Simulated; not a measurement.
# Sn2Cd2Br2S4, PBE0: a self-consistent calculation at fixed positions

Program: an electronic-structure code (development build), plane waves with its own PAW datasets. The cell is a known structure type with other elements put in, then strained and with its atoms displaced. It was generated, and needn't be a real material.

## Input

Lengths are in Å, energies in eV and positions fractional. Keys for the starting density, mixing and convergence are left out.

```yaml
crystal:
  lattice:
    - [-0.003943, 3.966633, 0.005881]
    - [6.398366, -1.989694, 0.004082]
    - [0.166058, -0.014223, -9.466924]
  atoms:
    - { symbol: Sn, position: [0.312039, 0.584226, 0.307357] }
    - { symbol: Sn, position: [0.696232, 0.401275, 0.689624] }
    - { symbol: Cd, position: [0.041033, 0.006556, 0.483098] }
    - { symbol: Cd, position: [0.993488, 0.030173, 0.998743] }
    - { symbol: Br, position: [0.655624, 0.255956, 0.067998] }
    - { symbol: Br, position: [0.372464, 0.722853, 0.915037] }
    - { symbol: S, position: [0.899358, 0.829375, 0.267588] }
    - { symbol: S, position: [0.134303, 0.138762, 0.749228] }
    - { symbol: S, position: [0.37583, 0.735739, 0.539227] }
    - { symbol: S, position: [0.657158, 0.286905, 0.445789] }
kpoints:
  mp_grid: { grid: [3, 2, 1], shift: [0, 0, 0] }
magnetization:
  spin_polarized: false
scf:
  occupations: { method: fermi_dirac }
hamiltonian:
  pseudopotentials: { kind: paw }
  xc: pbe0
basis:
  ecutwfc: 420
```

## Result

The hybrid ran on the mesh above. Its free energy and density were then corrected to a 5×3×2 mesh, by adding the change that a PBE run showed between the two meshes.

- Free energy: -37754.3058 eV per cell, -3775.4306 eV per atom (its zero depends on the PAW datasets)
- Valence electrons: 106
- k-points at the start of the run: 4
- Spin: not polarised

Electrons near each atom are the smooth valence density's integral over a sphere (radii in Å: Sn 1.40, Cd 1.40, Br 1.40, S 1.32). The spheres may overlap, only waves up to 11 Å⁻¹ are summed, and the values aren't ionic charges.

| Atom | Electrons |
|---|---|
| Sn 1 | 12.15 |
| Sn 2 | 12.06 |
| Cd 3 | 18.80 |
| Cd 4 | 18.76 |
| Br 5 | 6.21 |
| Br 6 | 6.06 |
| S 7 | 5.44 |
| S 8 | 5.35 |
| S 9 | 5.34 |
| S 10 | 5.34 |

Long-wave Fourier components of the smooth valence density, as its integral over the cell times exp(-iG·r), in electrons:

| h k l | d, Å | Re | Im |
|---|---|---|---|
| 0 0 1 | 9.467 | -9.13 | -1.79 |
| 0 1 0 | 6.396 | 18.3 | -4.32 |
| 0 1 1 | 5.340 | 18.2 | -3.55 |
| 0 1 -1 | 5.260 | -4.59 | -2.64 |
| 0 0 2 | 4.734 | 21.4 | 5.71 |
| 0 1 2 | 3.835 | 26.3 | -0.85 |
| 1 -1 0 | 3.791 | 22.2 | 0.14 |
| 1 0 0 | 3.787 | 18.9 | -2.76 |
| 0 1 -2 | 3.775 | 46.5 | -6.50 |
| 1 -1 -1 | 3.529 | -10.2 | 9.05 |
| 1 0 1 | 3.518 | -5.20 | 2.24 |
| 1 0 -1 | 3.513 | 10.1 | 5.93 |
| 1 -1 1 | 3.510 | 11.5 | 5.24 |
| 0 2 0 | 3.198 | 20.0 | -6.24 |

This state isn't known to be the ground state.
